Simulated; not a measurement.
# F4Sr2Ru, r2SCAN: a self-consistent calculation at fixed positions

Program: an electronic-structure code (development build), plane waves with its own PAW datasets. The cell is a known structure type with other elements put in, then strained and with its atoms displaced. It was generated, and needn't be a real material.

## Input

Lengths are in Å, energies in eV and positions fractional. Keys for the starting density, mixing and convergence are left out.

```yaml
crystal:
  lattice:
    - [-0.001972, 3.95565, 0.038641]
    - [4.051043, -0.001972, -0.114069]
    - [2.199613, 1.917532, -6.369004]
  atoms:
    - { symbol: F, position: [0.044997, 0.540274, 0.998963] }
    - { symbol: F, position: [0.498846, 0.948206, 0.032207] }
    - { symbol: Sr, position: [0.37335, 0.352464, 0.294608] }
    - { symbol: Sr, position: [0.651611, 0.578928, 0.747826] }
    - { symbol: Ru, position: [0.962401, 0.973323, 0.003148] }
    - { symbol: F, position: [0.160876, 0.178702, 0.695442] }
    - { symbol: F, position: [0.882948, 0.857932, 0.329737] }
kpoints:
  mp_grid: { grid: [5, 5, 3], shift: [0.5, 0.5, 0.0] }
magnetization:
  spin_polarized: false
scf:
  occupations: { method: fermi_dirac, width: 0.0233 }
  lower_state_search: "off"
hamiltonian:
  pseudopotentials: { kind: paw }
  xc: r2scan
basis:
  ecutwfc: 500
```

## Result

- Free energy: -16240.4370 eV per cell, -2320.0624 eV per atom (its zero depends on the PAW datasets)
- Energy extrapolated to zero smearing: -16240.4317 eV per cell
- Valence electrons: 64
- k-points at the start of the run: 38
- Spin: not polarised

Electrons near each atom are the smooth valence density's integral over a sphere (radii in Å: F 0.96, Sr 1.40, Ru 1.40). The spheres may overlap, only waves up to 11 Å⁻¹ are summed, and the values aren't ionic charges.

| Atom | Electrons |
|---|---|
| F 1 | 6.91 |
| F 2 | 6.93 |
| Sr 3 | 8.06 |
| Sr 4 | 8.11 |
| Ru 5 | 16.39 |
| F 6 | 6.78 |
| F 7 | 6.73 |

Long-wave Fourier components of the smooth valence density, as its integral over the cell times exp(-iG·r), in electrons:

| h k l | d, Å | Re | Im |
|---|---|---|---|
| 0 0 1 | 6.323 | 19.4 | -0.81 |
| 0 1 1 | 3.918 | 12.0 | 2.08 |
| 1 0 0 | 3.796 | 11.3 | 0.63 |
| 0 1 0 | 3.793 | 9.00 | 2.62 |
| 1 0 1 | 3.754 | 8.73 | 2.46 |
| 0 0 2 | 3.162 | 4.57 | 1.13 |
| 0 1 2 | 3.004 | 7.90 | 4.53 |
| 1 0 -1 | 2.912 | 6.40 | 0.81 |
| 1 0 2 | 2.857 | 6.01 | 3.20 |
| 0 1 -1 | 2.841 | 4.08 | 8.35 |
| 1 -1 0 | 2.829 | 17.6 | -0.17 |
| 1 1 1 | 2.828 | 17.2 | 2.02 |
| 1 -1 -1 | 2.634 | -6.66 | 1.80 |
| 1 1 2 | 2.606 | -8.26 | 8.23 |

This state isn't known to be the ground state.
